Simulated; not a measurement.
# NiOAs5Ge5, PBE +U: a self-consistent calculation at fixed positions

Program: an electronic-structure code (development build), plane waves with its own PAW datasets. The cell is a stack of two films. It was generated, and needn't be a real material.

## Input

Lengths are in Å, energies in eV and positions fractional. Keys for the starting density, mixing and convergence are left out.

```yaml
crystal:
  lattice:
    - [3.259571, -0.013482, -0.003465]
    - [1.641946, -2.84315, 0.093165]
    - [-0.023548, -0.714918, 22.89504]
  atoms:
    - { symbol: Ni, position: [0.816807, 0.948104, 0.058056] }
    - { symbol: O, position: [0.449383, 0.599762, 0.023589] }
    - { symbol: As, position: [0.0508, 0.764736, 0.222624] }
    - { symbol: As, position: [0.788078, 0.330759, 0.396794] }
    - { symbol: As, position: [0.493487, 0.905804, 0.575086] }
    - { symbol: As, position: [0.238196, 0.464295, 0.748864] }
    - { symbol: As, position: [0.912771, 0.076332, 0.926982] }
    - { symbol: Ge, position: [0.768025, 0.362801, 0.148408] }
    - { symbol: Ge, position: [0.495664, 0.908722, 0.324118] }
    - { symbol: Ge, position: [0.23174, 0.440805, 0.497039] }
    - { symbol: Ge, position: [0.922753, 0.074604, 0.673277] }
    - { symbol: Ge, position: [0.638118, 0.648897, 0.855337] }
kpoints:
  mp_grid: { grid: [6, 6, 1], shift: [0.5, 0.0, 0.0] }
magnetization:
  spin_polarized: true
scf:
  occupations: { method: fermi_dirac, width: 0.0779 }
hamiltonian:
  pseudopotentials: { kind: paw }
  xc: pbe
  hubbard:
    projectors: all-electron-ortho-atomic
    sites: [{ species: Ni, l: d, u_eff: 4.11 }]
basis:
  ecutwfc: 420
```

## Result

- Free energy: -52153.8879 eV per cell, -4346.1573 eV per atom (its zero depends on the PAW datasets)
- Energy extrapolated to zero smearing: -52153.8331 eV per cell
- Valence electrons: 169
- k-points at the start of the run: 18
- Spin: collinear
- Total spin moment of the cell: about 1.6 μB

Electrons near each atom are the smooth valence density's integral over a sphere (radii in Å: Ni 1.38, O 0.95, As 1.40, Ge 1.40). The spheres may overlap, only waves up to 11 Å⁻¹ are summed, and the values aren't ionic charges. The spin moments are the program's own, from other spheres that don't overlap.

| Atom | Electrons | Spin moment, μB |
|---|---|---|
| Ni 1 | 17.48 | 1.42 |
| O 2 | 5.56 | 0.19 |
| As 3 | 14.07 | 0.01 |
| As 4 | 14.13 | 0.00 |
| As 5 | 14.04 | 0.00 |
| As 6 | 14.02 | 0.00 |
| As 7 | 14.01 | 0.00 |
| Ge 8 | 13.00 | 0.00 |
| Ge 9 | 13.00 | 0.00 |
| Ge 10 | 12.92 | 0.00 |
| Ge 11 | 12.91 | 0.00 |
| Ge 12 | 13.00 | 0.00 |

Eigenvalues of the Hubbard occupation matrices (spin up; spin down):

- Ni 1 3d: 0.97 0.99 0.99 0.99 1.00; 0.23 0.31 0.97 0.98 0.99

Long-wave Fourier components of the smooth valence density, as its integral over the cell times exp(-iG·r), in electrons:

| h k l | d, Å | Re | Im |
|---|---|---|---|
| 0 0 1 | 22.858 | 3.55 | -3.24 |
| 0 0 2 | 11.429 | 2.33 | -4.37 |
| 0 0 3 | 7.619 | 0.68 | -4.23 |
| 0 0 4 | 5.715 | -5.68 | -1.95 |
| 0 0 5 | 4.572 | -8.41 | 3.17 |
| 0 0 6 | 3.810 | -5.46 | -32.3 |
| 0 0 7 | 3.265 | -10.5 | -13.8 |
| 0 0 8 | 2.857 | -8.21 | -5.02 |
| 1 1 0 | 2.836 | 16.7 | 5.41 |
| 0 1 1 | 2.833 | 11.4 | 6.59 |
| 0 1 0 | 2.832 | 8.19 | 4.57 |
| 1 1 1 | 2.824 | 21.0 | 4.81 |
| 1 0 0 | 2.815 | 7.00 | 23.2 |
| 1 0 -1 | 2.805 | 0.96 | 25.7 |

This state isn't known to be the ground state.
